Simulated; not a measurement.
# Se2K3NaO8, r2SCAN: a self-consistent calculation at fixed positions

Program: an electronic-structure code (development build), plane waves with its own PAW datasets. The cell is strained, with displaced atoms. It was generated, and needn't be a real material.

## Input

Lengths are in Å, energies in eV and positions fractional. Keys for the starting density, mixing and convergence are left out.

```yaml
crystal:
  lattice:
    - [6.171771, -0.022116, -0.001258]
    - [-3.105038, 5.138056, -0.114037]
    - [-0.001609, -0.169306, 7.981618]
  atoms:
    - { symbol: Se, position: [0.332565, 0.65462, 0.273634] }
    - { symbol: Se, position: [0.664921, 0.315666, 0.70674] }
    - { symbol: K, position: [0.347498, 0.675989, 0.828131] }
    - { symbol: K, position: [0.646736, 0.32834, 0.194012] }
    - { symbol: K, position: [0.010885, 0.004843, 0.498255] }
    - { symbol: Na, position: [0.995554, 0.001833, 0.026675] }
    - { symbol: O, position: [0.342462, 0.671545, 0.471309] }
    - { symbol: O, position: [0.688698, 0.356937, 0.516411] }
    - { symbol: O, position: [0.19625, 0.355351, 0.207528] }
    - { symbol: O, position: [0.641813, 0.820204, 0.198897] }
    - { symbol: O, position: [0.204288, 0.844581, 0.191279] }
    - { symbol: O, position: [0.393222, 0.17351, 0.823149] }
    - { symbol: O, position: [0.812636, 0.633685, 0.810657] }
    - { symbol: O, position: [0.811123, 0.200694, 0.809812] }
kpoints:
  mp_grid: { grid: [4, 4, 3], shift: [0.0, 0.0, 0.0] }
magnetization:
  spin_polarized: false
scf:
  occupations: { method: tetrahedron }
  lower_state_search: "off"
hamiltonian:
  pseudopotentials: { kind: paw }
  xc: r2scan
basis:
  ecutwfc: 500
```

## Result

- Free energy: -21619.0743 eV per cell, -1544.2196 eV per atom (its zero depends on the PAW datasets)
- Valence electrons: 116
- k-points at the start of the run: 26
- Spin: not polarised

Electrons near each atom are the smooth valence density's integral over a sphere (radii in Å: Se 1.40, K 1.40, Na 1.40, O 0.95). The spheres may overlap, only waves up to 11 Å⁻¹ are summed, and the values aren't ionic charges.

| Atom | Electrons |
|---|---|
| Se 1 | 17.87 |
| Se 2 | 18.07 |
| K 3 | 7.81 |
| K 4 | 7.82 |
| K 5 | 7.78 |
| Na 6 | 8.27 |
| O 7 | 5.86 |
| O 8 | 5.91 |
| O 9 | 5.86 |
| O 10 | 5.69 |
| O 11 | 5.61 |
| O 12 | 5.69 |
| O 13 | 5.65 |
| O 14 | 5.81 |

Long-wave Fourier components of the smooth valence density, as its integral over the cell times exp(-iG·r), in electrons:

| h k l | d, Å | Re | Im |
|---|---|---|---|
| 0 0 1 | 7.976 | 1.67 | -3.19 |
| 1 -1 0 | 5.304 | -9.42 | -0.60 |
| 1 0 0 | 5.270 | -12.3 | 0.67 |
| 0 1 0 | 5.123 | -7.92 | -1.53 |
| 1 -1 1 | 4.462 | 29.4 | -4.96 |
| 1 0 -1 | 4.444 | 29.8 | -1.06 |
| 0 1 -1 | 4.399 | -14.2 | 1.68 |
| 1 -1 -1 | 4.372 | -16.5 | 6.02 |
| 1 0 1 | 4.351 | -20.0 | -1.95 |
| 0 1 1 | 4.228 | 29.7 | 1.30 |
| 0 0 2 | 3.988 | -30.5 | -0.93 |
| 1 -1 2 | 3.222 | 9.43 | -3.33 |
| 1 0 -2 | 3.216 | 11.7 | 2.54 |
| 0 1 -2 | 3.216 | 28.3 | 4.28 |

This state isn't known to be the ground state.
